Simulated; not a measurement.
# In4HgP2, a composed functional: a self-consistent calculation at fixed positions

Program: an electronic-structure code (development build), plane waves with its own PAW datasets. The cell is a known structure type with other elements put in, then strained and with its atoms displaced. It was generated, and needn't be a real material.

## Input

Lengths are in Å, energies in eV and positions fractional. Keys for the starting density, mixing and convergence are left out.

```yaml
crystal:
  lattice:
    - [5.240174, 0.045747, -0.00417]
    - [-2.580469, 4.539443, -0.001596]
    - [-0.033474, -3.04874, 8.762013]
  atoms:
    - { symbol: In, position: [0.206699, 0.399561, 0.624842] }
    - { symbol: In, position: [0.773189, 0.5999, 0.389233] }
    - { symbol: Hg, position: [1.6e-05, 0.995564, 0.991297] }
    - { symbol: P, position: [0.088313, 0.183396, 0.2766] }
    - { symbol: P, position: [0.911004, 0.804633, 0.721425] }
    - { symbol: In, position: [0.396192, 0.800384, 0.206126] }
    - { symbol: In, position: [0.622372, 0.197504, 0.780997] }
kpoints:
  mp_grid: { grid: [3, 3, 1], shift: [0, 0, 0] }
magnetization:
  spin_polarized: false
scf:
  occupations: { method: fermi_dirac }
hamiltonian:
  pseudopotentials: { kind: paw }
  xc: { exchange: pbesol, correlation: pbesol, exx: { coeff: 0.182 } }
basis:
  ecutwfc: 420
```

## Result

The hybrid ran on the mesh above. Its free energy and density were then corrected to a 4×4×2 mesh, by adding the change that a PBEsol run showed between the two meshes.

- Free energy: -37353.0946 eV per cell, -5336.1564 eV per atom (its zero depends on the PAW datasets)
- Valence electrons: 82
- k-points at the start of the run: 5
- Spin: not polarised

Electrons near each atom are the smooth valence density's integral over a sphere (radii in Å: In 1.40, Hg 1.40, P 1.39). The spheres may overlap, only waves up to 11 Å⁻¹ are summed, and the values aren't ionic charges.

| Atom | Electrons |
|---|---|
| In 1 | 11.29 |
| In 2 | 11.29 |
| Hg 3 | 18.66 |
| P 4 | 4.22 |
| P 5 | 4.35 |
| In 6 | 11.28 |
| In 7 | 11.30 |

Long-wave Fourier components of the smooth valence density, as its integral over the cell times exp(-iG·r), in electrons:

| h k l | d, Å | Re | Im |
|---|---|---|---|
| 0 0 1 | 8.759 | 5.12 | 2.01 |
| 1 0 0 | 4.509 | 10.6 | 1.13 |
| 0 1 -1 | 4.496 | 8.61 | 0.48 |
| 1 -1 0 | 4.445 | 12.1 | 0.95 |
| 0 0 2 | 4.380 | -5.70 | 0.10 |
| 1 0 -1 | 4.326 | 11.1 | -3.40 |
| 0 1 0 | 4.307 | 8.42 | 0.54 |
| 1 -1 1 | 4.265 | 6.35 | -0.10 |
| 1 0 1 | 3.752 | 5.57 | 1.19 |
| 0 1 -2 | 3.750 | 7.43 | 0.48 |
| 1 -1 -1 | 3.719 | 3.90 | 0.84 |
| 1 0 -2 | 3.456 | 42.0 | -1.22 |
| 0 1 1 | 3.442 | 42.7 | 1.03 |
| 1 -1 2 | 3.422 | 41.9 | 1.06 |

This state isn't known to be the ground state.
